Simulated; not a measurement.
# Pt4Fe4Se8, a composed functional: a self-consistent calculation at fixed positions

Program: an electronic-structure code (development build), plane waves with its own PAW datasets. The cell is a known structure type with other elements put in, then strained and with its atoms displaced. It was generated, and needn't be a real material.

## Input

Lengths are in Å, energies in eV and positions fractional. Keys for the starting density, mixing and convergence are left out.

```yaml
crystal:
  lattice:
    - [5.464265, -0.035037, -0.030415]
    - [-0.035037, 5.68119, 0.031032]
    - [-0.060769, 0.062003, 11.135701]
  atoms:
    - { symbol: Pt, position: [0.99867, 0.992646, 0.998324] }
    - { symbol: Pt, position: [0.99608, 0.993969, 0.495898] }
    - { symbol: Pt, position: [0.016441, 0.017039, 0.249651] }
    - { symbol: Pt, position: [0.990765, 0.020422, 0.74295] }
    - { symbol: Fe, position: [0.000102, 0.489845, 0.999541] }
    - { symbol: Fe, position: [0.510901, 0.004062, 0.998807] }
    - { symbol: Fe, position: [0.002171, 0.493193, 0.496463] }
    - { symbol: Fe, position: [0.47262, 0.995063, 0.501136] }
    - { symbol: Se, position: [0.251299, 0.248513, 0.121541] }
    - { symbol: Se, position: [0.261788, 0.758018, 0.870303] }
    - { symbol: Se, position: [0.731757, 0.739345, 0.121867] }
    - { symbol: Se, position: [0.741109, 0.226985, 0.878459] }
    - { symbol: Se, position: [0.248883, 0.767051, 0.373434] }
    - { symbol: Se, position: [0.275353, 0.250873, 0.62768] }
    - { symbol: Se, position: [0.768153, 0.26804, 0.366904] }
    - { symbol: Se, position: [0.732029, 0.743468, 0.630749] }
kpoints:
  mp_grid: { grid: [4, 3, 2], shift: [0.5, 0.5, 0.0] }
magnetization:
  spin_polarized: false
scf:
  occupations: { method: cold, width: 0.2105 }
  lower_state_search: "off"
hamiltonian:
  pseudopotentials: { kind: paw }
  xc: { exchange: rpbe, correlation: lda }
basis:
  ecutwfc: 420
```

## Result

- Free energy: -112669.6668 eV per cell, -7041.8542 eV per atom (its zero depends on the PAW datasets)
- Energy extrapolated to zero smearing: -112669.6722 eV per cell
- Valence electrons: 264
- k-points at the start of the run: 12
- Spin: not polarised

Electrons near each atom are the smooth valence density's integral over a sphere (radii in Å: Pt 1.40, Fe 1.40, Se 1.40). The spheres may overlap, only waves up to 11 Å⁻¹ are summed, and the values aren't ionic charges.

| Atom | Electrons |
|---|---|
| Pt 1 | 17.35 |
| Pt 2 | 17.30 |
| Pt 3 | 17.30 |
| Pt 4 | 17.23 |
| Fe 5 | 15.62 |
| Fe 6 | 15.95 |
| Fe 7 | 15.64 |
| Fe 8 | 15.81 |
| Se 9 | 15.39 |
| Se 10 | 15.16 |
| Se 11 | 15.16 |
| Se 12 | 15.48 |
| Se 13 | 15.44 |
| Se 14 | 15.24 |
| Se 15 | 15.26 |
| Se 16 | 15.15 |

Long-wave Fourier components of the smooth valence density, as its integral over the cell times exp(-iG·r), in electrons:

| h k l | d, Å | Re | Im |
|---|---|---|---|
| 0 0 1 | 11.135 | 0.89 | 0.11 |
| 0 1 0 | 5.681 | 62.7 | -3.67 |
| 0 0 2 | 5.567 | 55.0 | 0.35 |
| 1 0 0 | 5.464 | 55.4 | -1.93 |
| 0 1 1 | 5.083 | 0.33 | 0.73 |
| 0 1 -1 | 5.038 | 1.99 | -3.79 |
| 1 0 -1 | 4.926 | 0.04 | 8.92 |
| 1 0 1 | 4.884 | -3.61 | -0.39 |
| 0 1 2 | 3.998 | -0.07 | 4.95 |
| 1 -1 0 | 3.963 | 0.82 | 1.50 |
| 0 1 -2 | 3.955 | 0.69 | -0.63 |
| 1 0 -2 | 3.921 | 0.04 | -5.95 |
| 1 1 0 | 3.913 | 0.51 | -10.1 |
| 1 0 2 | 3.878 | 0.29 | 4.43 |

This state isn't known to be the ground state.
